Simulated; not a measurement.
# Cu4Pd2O8, a composed functional: a self-consistent calculation at fixed positions

Program: an electronic-structure code (development build), plane waves with its own PAW datasets. The cell is a known structure type with other elements put in, at an estimated volume. It was generated, and needn't be a real material.

## Input

Lengths are in Å, energies in eV and positions fractional. Keys for the starting density, mixing and convergence are left out.

```yaml
crystal:
  lattice:
    - [0.0, 4.19384882, 4.19384882]
    - [4.19384882, 0.0, 4.19384882]
    - [4.19384882, 4.19384882, 0.0]
  atoms:
    - { symbol: Cu, position: [0.5, 0.5, 0.5] }
    - { symbol: Cu, position: [0.0, 0.5, 0.5] }
    - { symbol: Cu, position: [0.5, 0.5, 0.0] }
    - { symbol: Cu, position: [0.5, 0.0, 0.5] }
    - { symbol: Pd, position: [0.875, 0.875, 0.875] }
    - { symbol: Pd, position: [0.125, 0.125, 0.125] }
    - { symbol: O, position: [0.25, 0.25, 0.25] }
    - { symbol: O, position: [0.25, 0.75, 0.75] }
    - { symbol: O, position: [0.25, 0.25, 0.75] }
    - { symbol: O, position: [0.75, 0.25, 0.75] }
    - { symbol: O, position: [0.75, 0.25, 0.25] }
    - { symbol: O, position: [0.75, 0.75, 0.75] }
    - { symbol: O, position: [0.25, 0.75, 0.25] }
    - { symbol: O, position: [0.75, 0.75, 0.25] }
kpoints:
  mp_grid: { grid: [4, 4, 4], shift: [0.0, 0.0, 0.0] }
magnetization:
  spin_polarized: false
scf:
  occupations: { method: fermi_dirac, width: 0.0204 }
  lower_state_search: "off"
hamiltonian:
  pseudopotentials: { kind: paw }
  xc:
    exchange: { pbe: { weight: 1.0, kappa: 0.515, mu: 0.1557 } }
    correlation: pbe
basis:
  ecutwfc: 420
```

## Result

- Free energy: -44691.0723 eV per cell, -3192.2195 eV per atom (its zero depends on the PAW datasets)
- Energy extrapolated to zero smearing: -44691.0608 eV per cell
- Valence electrons: 160
- k-points at the start of the run: 8
- Spin: not polarised

Electrons near each atom are the smooth valence density's integral over a sphere (radii in Å: Cu 1.40, Pd 1.40, O 0.95). The spheres may overlap, only waves up to 11 Å⁻¹ are summed, and the values aren't ionic charges.

| Atom | Electrons |
|---|---|
| Cu 1 | 18.73 |
| Cu 2 | 18.73 |
| Cu 3 | 18.73 |
| Cu 4 | 18.73 |
| Pd 5 | 18.51 |
| Pd 6 | 18.51 |
| O 7 | 5.65 |
| O 8 | 5.65 |
| O 9 | 5.65 |
| O 10 | 5.65 |
| O 11 | 5.65 |
| O 12 | 5.65 |
| O 13 | 5.65 |
| O 14 | 5.65 |

Long-wave Fourier components of the smooth valence density, as its integral over the cell times exp(-iG·r), in electrons:

| h k l | d, Å | Re | Im |
|---|---|---|---|
| 0 0 1 | 4.843 | -12.8 | 0.00 |
| 0 1 0 | 4.843 | -12.8 | 0.00 |
| 1 0 0 | 4.843 | -12.8 | 0.00 |
| 1 1 1 | 4.843 | 12.8 | 0.00 |
| 0 1 -1 | 2.966 | 22.5 | 0.00 |
| 1 0 -1 | 2.966 | 22.5 | 0.00 |
| 1 1 2 | 2.966 | -22.5 | 0.00 |
| 1 -1 0 | 2.966 | 22.5 | 0.00 |
| 1 2 1 | 2.966 | -22.5 | 0.00 |
| 2 1 1 | 2.966 | -22.5 | 0.00 |
| 0 1 2 | 2.529 | -40.5 | 0.00 |
| 0 2 1 | 2.529 | -40.5 | 0.00 |
| 1 0 2 | 2.529 | -40.5 | 0.00 |
| 1 1 -1 | 2.529 | 40.5 | 0.00 |

This state isn't known to be the ground state.
